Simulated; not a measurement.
# F3Mo, a composed functional: a self-consistent calculation at fixed positions

Program: an electronic-structure code (development build), plane waves with its own PAW datasets. The cell is strained, with displaced atoms. It was generated, and needn't be a real material.

## Input

Lengths are in Å, energies in eV and positions fractional. Keys for the starting density, mixing and convergence are left out.

```yaml
crystal:
  lattice:
    - [4.005777, -0.101596, -0.039524]
    - [-0.101596, 3.878666, -0.018825]
    - [-0.039524, -0.018825, 3.977485]
  atoms:
    - { symbol: F, position: [0.492308, 0.998796, 0.008643], spin: 0.0 }
    - { symbol: F, position: [0.997114, 0.496872, 0.005541], spin: 0.0 }
    - { symbol: F, position: [0.989747, 0.99069, 0.504939], spin: 0.0 }
    - { symbol: Mo, position: [0.994734, 0.990193, 0.000772], spin: 2.0 }
kpoints:
  mp_grid: { grid: [3, 3, 3], shift: [0, 0, 0] }
magnetization:
  spin_polarized: true
scf:
  occupations: { method: cold, width: 0.0499 }
hamiltonian:
  pseudopotentials: { kind: paw }
  xc: { preset: r2scan0, exx: 0.28 }
basis:
  ecutwfc: 500
```

## Result

The hybrid ran on the mesh above. Its free energy and density were then corrected to a 5×5×5 mesh, by adding the change that an r2SCAN run showed between the two meshes.

- Free energy: -7396.1422 eV per cell, -1849.0355 eV per atom (its zero depends on the PAW datasets)
- Valence electrons: 35
- k-points at the start of the run: 14
- Spin: collinear
- Total spin moment of the cell: about 3.0 μB

Electrons near each atom are the smooth valence density's integral over a sphere (radii in Å: F 0.96, Mo 1.40). The spheres may overlap, only waves up to 11 Å⁻¹ are summed, and the values aren't ionic charges. The spin moments are the program's own, from other spheres that don't overlap.

| Atom | Electrons | Spin moment, μB |
|---|---|---|
| F 1 | 6.85 | 0.08 |
| F 2 | 6.90 | 0.09 |
| F 3 | 6.86 | 0.08 |
| Mo 4 | 13.10 | 1.56 |

Long-wave Fourier components of the smooth valence density, as the integral over the cell of the density times exp(-iG·r), in electrons:

| h k l | d, Å | Re | Im |
|---|---|---|---|
| 1 0 0 | 4.001 | 15.7 | 0.53 |
| 0 0 1 | 3.977 | 15.6 | -0.41 |
| 0 1 0 | 3.875 | 15.4 | 0.86 |
| 1 -1 0 | 2.858 | 1.88 | -0.39 |
| 1 0 -1 | 2.849 | 1.91 | -0.51 |
| 1 0 1 | 2.792 | 1.78 | -0.03 |
| 0 1 -1 | 2.790 | 1.78 | 0.03 |
| 0 1 1 | 2.761 | 1.71 | 0.09 |
| 1 1 0 | 2.714 | 1.59 | 0.80 |
| 1 -1 -1 | 2.328 | -8.22 | -0.91 |
| 1 -1 1 | 2.313 | -8.22 | 0.16 |
| 1 1 -1 | 2.264 | -8.07 | -0.98 |
| 1 1 1 | 2.220 | -8.06 | 0.05 |
| 2 0 0 | 2.001 | 16.5 | 1.35 |

This state isn't known to be the ground state. The atoms' spin moments are those before the correction to the finer mesh.
